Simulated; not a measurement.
# Lu2P2O8, r2SCAN: a self-consistent calculation at fixed positions

Program: an electronic-structure code (development build), plane waves with its own PAW datasets. The cell is disordered. It was generated, and needn't be a real material.

## Input

Lengths are in Å, energies in eV and positions fractional. Keys for the starting density, mixing and convergence are left out.

```yaml
crystal:
  lattice:
    - [5.749482, -1.433105, -0.531456]
    - [-0.070699, 5.637091, 0.064036]
    - [-0.824719, 0.961184, 4.674882]
  atoms:
    - { symbol: Lu, position: [0.567846, 0.071365, 0.026605] }
    - { symbol: Lu, position: [0.051879, 0.756531, 0.603918] }
    - { symbol: P, position: [0.354231, 0.212082, 0.412818] }
    - { symbol: P, position: [0.606311, 0.55211, 0.207781] }
    - { symbol: O, position: [0.685091, 0.5395, 0.821856] }
    - { symbol: O, position: [0.070912, 0.189483, 0.019135] }
    - { symbol: O, position: [0.922318, 0.369059, 0.333315] }
    - { symbol: O, position: [0.580399, 0.755413, 0.50783] }
    - { symbol: O, position: [0.865801, 0.816336, 0.000103] }
    - { symbol: O, position: [0.194742, 0.571969, 0.248421] }
    - { symbol: O, position: [0.368368, 0.495782, 0.636628] }
    - { symbol: O, position: [0.759706, 0.147781, 0.573434] }
kpoints:
  mp_grid: { grid: [3, 4, 4], shift: [0.0, 0.0, 0.5] }
magnetization:
  spin_polarized: false
scf:
  occupations: { method: fermi_dirac }
  lower_state_search: "off"
hamiltonian:
  pseudopotentials: { kind: paw }
  xc: r2scan
basis:
  ecutwfc: 500
```

## Result

- Free energy: -35531.8232 eV per cell, -2960.9853 eV per atom (its zero depends on the PAW datasets)
- Energy extrapolated to zero smearing: -35531.7310 eV per cell
- Valence electrons: 108
- k-points at the start of the run: 24
- Spin: not polarised

Electrons near each atom are the smooth valence density's integral over a sphere (radii in Å: Lu 1.40, P 1.39, O 0.95). The spheres may overlap, only waves up to 11 Å⁻¹ are summed, and the values aren't ionic charges.

| Atom | Electrons |
|---|---|
| Lu 1 | 22.64 |
| Lu 2 | 22.52 |
| P 3 | 4.47 |
| P 4 | 4.54 |
| O 5 | 5.51 |
| O 6 | 5.36 |
| O 7 | 5.41 |
| O 8 | 5.49 |
| O 9 | 5.44 |
| O 10 | 5.43 |
| O 11 | 5.46 |
| O 12 | 5.42 |

Long-wave Fourier components of the smooth valence density, as its integral over the cell times exp(-iG·r), in electrons:

| h k l | d, Å | Re | Im |
|---|---|---|---|
| 1 0 0 | 5.558 | 0.86 | 9.72 |
| 0 1 0 | 5.394 | 6.29 | 10.3 |
| 0 0 1 | 4.572 | -0.91 | 5.28 |
| 1 -1 0 | 4.340 | -16.0 | -8.11 |
| 1 0 -1 | 4.088 | -19.3 | 6.39 |
| 1 -1 -1 | 3.817 | -18.0 | -2.18 |
| 0 1 1 | 3.772 | 4.62 | -20.0 |
| 1 1 0 | 3.527 | -3.76 | 27.7 |
| 0 1 -1 | 3.259 | 31.0 | -18.9 |
| 1 0 1 | 3.153 | -19.4 | 16.6 |
| 1 1 -1 | 2.890 | -10.3 | -11.2 |
| 2 0 0 | 2.779 | 19.9 | -22.5 |
| 2 -1 -1 | 2.755 | 26.6 | 22.0 |
| 1 -1 1 | 2.740 | 8.44 | 11.9 |

This state isn't known to be the ground state.
